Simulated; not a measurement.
# HoBaFe2O5, PBE: a self-consistent calculation at fixed positions

Program: an electronic-structure code (development build), plane waves with its own PAW datasets. The cell is strained, with displaced atoms. It was generated, and needn't be a real material.

## Input

Lengths are in Å, energies in eV and positions fractional. Keys for the starting density, mixing and convergence are left out.

```yaml
crystal:
  lattice:
    - [3.955105, -0.014406, 0.007195]
    - [-0.014354, 3.966233, 0.006492]
    - [0.013833, 0.012529, 7.628599]
  atoms:
    - { symbol: Ho, position: [0.016007, 0.985187, 0.504978] }
    - { symbol: Ba, position: [0.036, 0.02819, 0.996392] }
    - { symbol: Fe, position: [0.516629, 0.480121, 0.261263] }
    - { symbol: Fe, position: [0.493847, 0.505002, 0.731635] }
    - { symbol: O, position: [0.509971, 0.502769, 0.000588] }
    - { symbol: O, position: [0.483171, 0.970755, 0.332842] }
    - { symbol: O, position: [0.512538, 0.00783, 0.684021] }
    - { symbol: O, position: [0.026815, 0.531645, 0.318707] }
    - { symbol: O, position: [0.015681, 0.474996, 0.69254] }
kpoints:
  mp_grid: { grid: [5, 5, 3], shift: [0.5, 0.0, 0.5] }
magnetization:
  spin_polarized: false
scf:
  occupations: { method: fermi_dirac }
  lower_state_search: "off"
hamiltonian:
  pseudopotentials: { kind: paw }
  xc: pbe
basis:
  ecutwfc: 420
```

## Result

- Free energy: -29068.7729 eV per cell, -3229.8637 eV per atom (its zero depends on the PAW datasets)
- Energy extrapolated to zero smearing: -29068.3110 eV per cell
- Valence electrons: 93
- k-points at the start of the run: 38
- Spin: not polarised

Electrons near each atom are the smooth valence density's integral over a sphere (radii in Å: Ho 1.40, Ba 1.40, Fe 1.40, O 0.95). The spheres may overlap, only waves up to 11 Å⁻¹ are summed, and the values aren't ionic charges.

| Atom | Electrons |
|---|---|
| Ho 1 | 18.99 |
| Ba 2 | 7.38 |
| Fe 3 | 15.85 |
| Fe 4 | 15.97 |
| O 5 | 5.60 |
| O 6 | 5.62 |
| O 7 | 5.63 |
| O 8 | 5.62 |
| O 9 | 5.64 |

Long-wave Fourier components of the smooth valence density, as its integral over the cell times exp(-iG·r), in electrons:

| h k l | d, Å | Re | Im |
|---|---|---|---|
| 0 0 1 | 7.628 | -17.7 | 1.14 |
| 0 1 0 | 3.966 | -9.83 | 0.34 |
| 1 0 0 | 3.955 | -10.0 | -3.10 |
| 0 0 2 | 3.814 | -12.4 | -0.76 |
| 0 1 1 | 3.524 | -13.2 | -1.83 |
| 1 0 1 | 3.516 | -11.8 | 1.88 |
| 0 1 -1 | 3.514 | -14.5 | -3.19 |
| 1 0 -1 | 3.506 | -13.3 | 0.89 |
| 1 -1 0 | 2.811 | 24.5 | -3.13 |
| 1 1 0 | 2.790 | 25.0 | -0.68 |
| 0 1 2 | 2.754 | 31.7 | 1.87 |
| 1 0 2 | 2.751 | 32.0 | -1.39 |
| 0 1 -2 | 2.745 | 34.7 | 1.05 |
| 1 0 -2 | 2.740 | 30.8 | -1.75 |

This state isn't known to be the ground state.
